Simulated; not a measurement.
# Pd2Te2, r2SCAN: a self-consistent calculation at fixed positions

Program: an electronic-structure code (development build), plane waves with its own PAW datasets. The cell is a known structure type with other elements put in, at an estimated volume. It was generated, and needn't be a real material.

## Input

Lengths are in Å, energies in eV and positions fractional. Keys for the starting density, mixing and convergence are left out.

```yaml
crystal:
  lattice:
    - [6.04583549, 3.02291774, 3.02291774]
    - [3.02291774, 6.04583549, 3.02291774]
    - [3.02291774, 3.02291774, 6.04583549]
  atoms:
    - { symbol: Pd, position: [0.0, 0.0, 0.0], spin: 1.0 }
    - { symbol: Pd, position: [0.5, 0.5, 0.5], spin: 1.0 }
    - { symbol: Te, position: [0.25, 0.25, 0.25] }
    - { symbol: Te, position: [0.75, 0.75, 0.75] }
kpoints:
  mp_grid: { grid: [5, 5, 5], shift: [0.0, 0.0, 0.0] }
magnetization:
  spin_polarized: true
scf:
  occupations: { method: fermi_dirac }
hamiltonian:
  pseudopotentials: { kind: paw }
  xc: r2scan
basis:
  ecutwfc: 500
```

## Result

- Free energy: -27961.0136 eV per cell, -6990.2534 eV per atom (its zero depends on the PAW datasets)
- Energy extrapolated to zero smearing: -27960.9550 eV per cell
- Valence electrons: 68
- k-points at the start of the run: 19
- Spin: collinear, with every site's spin moment under 0.01 μB

Electrons near each atom are the smooth valence density's integral over a sphere (radii in Å: Pd 1.40, Te 1.40). The spheres may overlap, only waves up to 11 Å⁻¹ are summed, and the values aren't ionic charges.

| Atom | Electrons |
|---|---|
| Pd 1 | 16.98 |
| Pd 2 | 16.98 |
| Te 3 | 13.90 |
| Te 4 | 13.90 |

Long-wave Fourier components of the smooth valence density, as the integral over the cell of the density times exp(-iG·r), in electrons:

| h k l | d, Å | Re | Im |
|---|---|---|---|
| 0 1 1 | 3.491 | 4.85 | 0.00 |
| 1 0 1 | 3.491 | 4.85 | 0.00 |
| 1 1 0 | 3.491 | 4.85 | 0.00 |
| 2 2 2 | 3.491 | 4.87 | 0.00 |
| 1 1 2 | 3.023 | 42.1 | 0.00 |
| 1 2 1 | 3.023 | 42.1 | 0.00 |
| 2 1 1 | 3.023 | 42.1 | 0.00 |
| 0 1 -1 | 2.138 | 29.4 | 0.00 |
| 1 0 -1 | 2.138 | 29.4 | 0.00 |
| 1 -1 0 | 2.138 | 29.4 | 0.00 |
| 2 3 3 | 2.138 | 29.4 | 0.00 |
| 3 2 3 | 2.138 | 29.4 | 0.00 |
| 3 3 2 | 2.138 | 29.4 | 0.00 |
| 0 0 2 | 1.823 | 2.29 | 0.00 |

This state isn't known to be the ground state.
